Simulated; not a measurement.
# Bi4O4I4, r2SCAN: a self-consistent calculation at fixed positions

Program: an electronic-structure code (development build), plane waves with its own PAW datasets. The cell is a slab in vacuum. It was generated, and needn't be a real material.

## Input

Lengths are in Å, energies in eV and positions fractional. Keys for the starting density, mixing and convergence are left out.

```yaml
crystal:
  lattice:
    - [5.793809, 0.0, 0.0]
    - [-2.912711, -9.757431, 0.0]
    - [0.0, 0.0, 21.9707174]
  atoms:
    - { symbol: Bi, position: [0.147639, 0.881863, 0.38687858] }
    - { symbol: Bi, position: [0.733217, 0.979897, 0.5334932] }
    - { symbol: Bi, position: [0.35095, 0.22264, 0.4872377] }
    - { symbol: Bi, position: [0.880699, 0.302123, 0.61312142] }
    - { symbol: O, position: [0.518591, 0.034538, 0.44572223] }
    - { symbol: O, position: [0.081938, 0.129654, 0.57327219] }
    - { symbol: O, position: [0.017606, 0.060662, 0.43146728] }
    - { symbol: O, position: [0.552483, 0.136967, 0.5690415] }
    - { symbol: I, position: [0.957635, 0.376098, 0.45874321] }
    - { symbol: I, position: [0.479056, 0.496643, 0.59035255] }
    - { symbol: I, position: [0.589573, 0.67067, 0.41984073] }
    - { symbol: I, position: [0.177345, 0.845178, 0.54916428] }
kpoints:
  mp_grid: { grid: [3, 2, 1], shift: [0.0, 0.0, 0.0] }
magnetization:
  spin_polarized: false
scf:
  occupations: { method: gaussian, width: 0.1245 }
  lower_state_search: "off"
hamiltonian:
  pseudopotentials: { kind: paw }
  xc: r2scan
efield:
  axis: 3
  dipole_correction: true
  amplitude: 0.178
basis:
  ecutwfc: 500
```

## Result

- Free energy: -82024.7254 eV per cell, -6835.3938 eV per atom (its zero depends on the PAW datasets)
- Energy extrapolated to zero smearing: -82024.7253 eV per cell
- Valence electrons: 152
- k-points at the start of the run: 4
- Spin: not polarised

Electrons near each atom are the smooth valence density's integral over a sphere (radii in Å: Bi 1.40, O 0.95, I 1.40). The spheres may overlap, only waves up to 11 Å⁻¹ are summed, and the values aren't ionic charges.

| Atom | Electrons |
|---|---|
| Bi 1 | 12.42 |
| Bi 2 | 12.52 |
| Bi 3 | 12.44 |
| Bi 4 | 12.44 |
| O 5 | 5.45 |
| O 6 | 5.49 |
| O 7 | 5.44 |
| O 8 | 5.54 |
| I 9 | 15.05 |
| I 10 | 15.03 |
| I 11 | 15.01 |
| I 12 | 15.08 |

Long-wave Fourier components of the smooth valence density, as its integral over the cell times exp(-iG·r), in electrons:

| h k l | d, Å | Re | Im |
|---|---|---|---|
| 0 0 1 | 21.971 | -135 | 4.22 |
| 0 0 2 | 10.985 | 89.9 | -6.74 |
| 0 1 0 | 9.757 | 14.7 | -11.9 |
| 0 1 1 | 8.918 | 0.48 | 5.03 |
| 0 1 -1 | 8.918 | -30.0 | 18.5 |
| 0 0 3 | 7.324 | -35.8 | 6.66 |
| 0 1 2 | 7.295 | -6.56 | -3.78 |
| 0 1 -2 | 7.295 | 36.0 | -19.0 |
| 0 1 3 | 5.857 | 0.18 | 10.5 |
| 0 1 -3 | 5.857 | -28.5 | 11.4 |
| 1 -1 0 | 5.557 | 4.54 | 0.02 |
| 1 0 0 | 5.552 | 0.71 | -3.44 |
| 0 0 4 | 5.493 | -9.18 | -4.19 |
| 1 -1 1 | 5.387 | -8.93 | -4.31 |

This state isn't known to be the ground state.
